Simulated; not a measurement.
# I4Sr4C2, a composed functional: a self-consistent calculation at fixed positions

Program: an electronic-structure code (development build), plane waves with its own PAW datasets. The cell is a known structure type with other elements put in, at an estimated volume. It was generated, and needn't be a real material.

## Input

Lengths are in Å, energies in eV and positions fractional. Keys for the starting density, mixing and convergence are left out.

```yaml
crystal:
  lattice:
    - [0.0, 0.0, 6.405547]
    - [7.33302, 0.0, 0.0]
    - [3.66651, 6.408218, -3.202774]
  atoms:
    - { symbol: I, position: [0.84922, 0.29914, 0.69844] }
    - { symbol: I, position: [0.15078, 0.70086, 0.30156] }
    - { symbol: I, position: [0.65078, 0.99758, 0.30156] }
    - { symbol: I, position: [0.34922, 0.00242, 0.69844] }
    - { symbol: Sr, position: [0.59013, 0.58214, 0.18026] }
    - { symbol: Sr, position: [0.40987, 0.41786, 0.81974] }
    - { symbol: Sr, position: [0.90987, 0.7624, 0.81974] }
    - { symbol: Sr, position: [0.09013, 0.2376, 0.18026] }
    - { symbol: C, position: [0.25, 0.5, 0.0] }
    - { symbol: C, position: [0.75, 0.5, 0.0] }
kpoints:
  mp_grid: { grid: [3, 3, 3], shift: [0.0, 0.0, 0.5] }
magnetization:
  spin_polarized: false
scf:
  occupations: { method: fermi_dirac, width: 0.0416 }
  lower_state_search: "off"
hamiltonian:
  pseudopotentials: { kind: paw }
  xc: { exchange: r2scan, correlation: pbe }
basis:
  ecutwfc: 500
```

## Result

- Free energy: -44835.9695 eV per cell, -4483.5969 eV per atom (its zero depends on the PAW datasets)
- Energy extrapolated to zero smearing: -44835.9144 eV per cell
- Valence electrons: 116
- k-points at the start of the run: 8
- Spin: not polarised

Electrons near each atom are the smooth valence density's integral over a sphere (radii in Å: I 1.40, Sr 1.40, C 1.06). The spheres may overlap, only waves up to 11 Å⁻¹ are summed, and the values aren't ionic charges.

| Atom | Electrons |
|---|---|
| I 1 | 15.15 |
| I 2 | 15.15 |
| I 3 | 15.15 |
| I 4 | 15.15 |
| Sr 5 | 8.22 |
| Sr 6 | 8.22 |
| Sr 7 | 8.22 |
| Sr 8 | 8.22 |
| C 9 | 3.61 |
| C 10 | 3.61 |

Long-wave Fourier components of the smooth valence density, as its integral over the cell times exp(-iG·r), in electrons:

| h k l | d, Å | Re | Im |
|---|---|---|---|
| 0 0 1 | 6.408 | 2.11 | 0.00 |
| 0 1 0 | 6.365 | 0.55 | 0.00 |
| 0 1 1 | 6.365 | 0.55 | 0.00 |
| 1 1 1 | 3.854 | 18.1 | 0.00 |
| 1 -1 0 | 3.854 | -18.1 | 0.00 |
| 1 1 -1 | 3.854 | -18.1 | 0.00 |
| 1 -1 -2 | 3.854 | 18.1 | 0.00 |
| 0 1 2 | 3.691 | -31.8 | 0.00 |
| 0 1 -1 | 3.691 | -31.8 | 0.00 |
| 0 2 1 | 3.667 | -20.6 | 0.00 |
| 0 0 2 | 3.204 | -41.8 | 0.00 |
| 2 0 -1 | 3.203 | 57.4 | 0.00 |
| 0 2 0 | 3.182 | 4.62 | 0.00 |
| 0 2 2 | 3.182 | 4.62 | 0.00 |

This state isn't known to be the ground state.
